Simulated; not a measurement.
# Tl4, PBE: a self-consistent calculation at fixed positions

Program: an electronic-structure code (development build), plane waves with its own PAW datasets. The cell is a known structure type with other elements put in, at an estimated volume. It was generated, and needn't be a real material.

## Input

Lengths are in Å, energies in eV and positions fractional. Keys for the starting density, mixing and convergence are left out.

```yaml
crystal:
  lattice:
    - [1.727757, 2.992561, 0.0]
    - [-1.727757, 2.992561, 0.0]
    - [0.0, 0.0, 11.190137]
  atoms:
    - { symbol: Tl, position: [0.0, 0.0, 0.0] }
    - { symbol: Tl, position: [0.0, 0.0, 0.5] }
    - { symbol: Tl, position: [0.33333, 0.33334, 0.75] }
    - { symbol: Tl, position: [0.66666, 0.66667, 0.25] }
kpoints:
  mp_grid: { grid: [6, 6, 2], shift: [0.0, 0.0, 0.5] }
magnetization:
  spin_polarized: false
scf:
  occupations: { method: methfessel_paxton, width: 0.0781 }
  lower_state_search: "off"
hamiltonian:
  pseudopotentials: { kind: paw }
  xc: pbe
basis:
  ecutwfc: 420
```

## Result

- Free energy: -45776.5737 eV per cell, -11444.1434 eV per atom (its zero depends on the PAW datasets)
- Energy extrapolated to zero smearing: -45776.5735 eV per cell
- Valence electrons: 52
- k-points at the start of the run: 7
- Spin: not polarised

Electrons near each atom are the smooth valence density's integral over a sphere (radii in Å: Tl 1.40). The spheres may overlap, only waves up to 11 Å⁻¹ are summed, and the values aren't ionic charges.

| Atom | Electrons |
|---|---|
| Tl 1 | 11.24 |
| Tl 2 | 11.24 |
| Tl 3 | 11.24 |
| Tl 4 | 11.24 |

Long-wave Fourier components of the smooth valence density, as its integral over the cell times exp(-iG·r), in electrons:

| h k l | d, Å | Re | Im |
|---|---|---|---|
| 0 1 0 | 2.993 | 6.89 | 0.00 |
| 1 0 0 | 2.993 | 6.89 | 0.00 |
| 1 1 0 | 2.993 | 6.89 | 0.00 |
| 0 1 1 | 2.891 | 11.5 | 0.00 |
| 0 1 -1 | 2.891 | -11.5 | 0.00 |
| 1 0 1 | 2.891 | 11.5 | 0.00 |
| 1 0 -1 | 2.891 | -11.5 | 0.00 |
| 1 1 1 | 2.891 | -11.5 | 0.00 |
| 1 1 -1 | 2.891 | 11.5 | 0.00 |
| 0 0 4 | 2.797 | 25.4 | 0.00 |
| 0 1 2 | 2.639 | 17.7 | 0.00 |
| 0 1 -2 | 2.639 | 17.7 | 0.00 |
| 1 0 2 | 2.639 | 17.7 | 0.00 |
| 1 0 -2 | 2.639 | 17.7 | 0.00 |

This state isn't known to be the ground state.
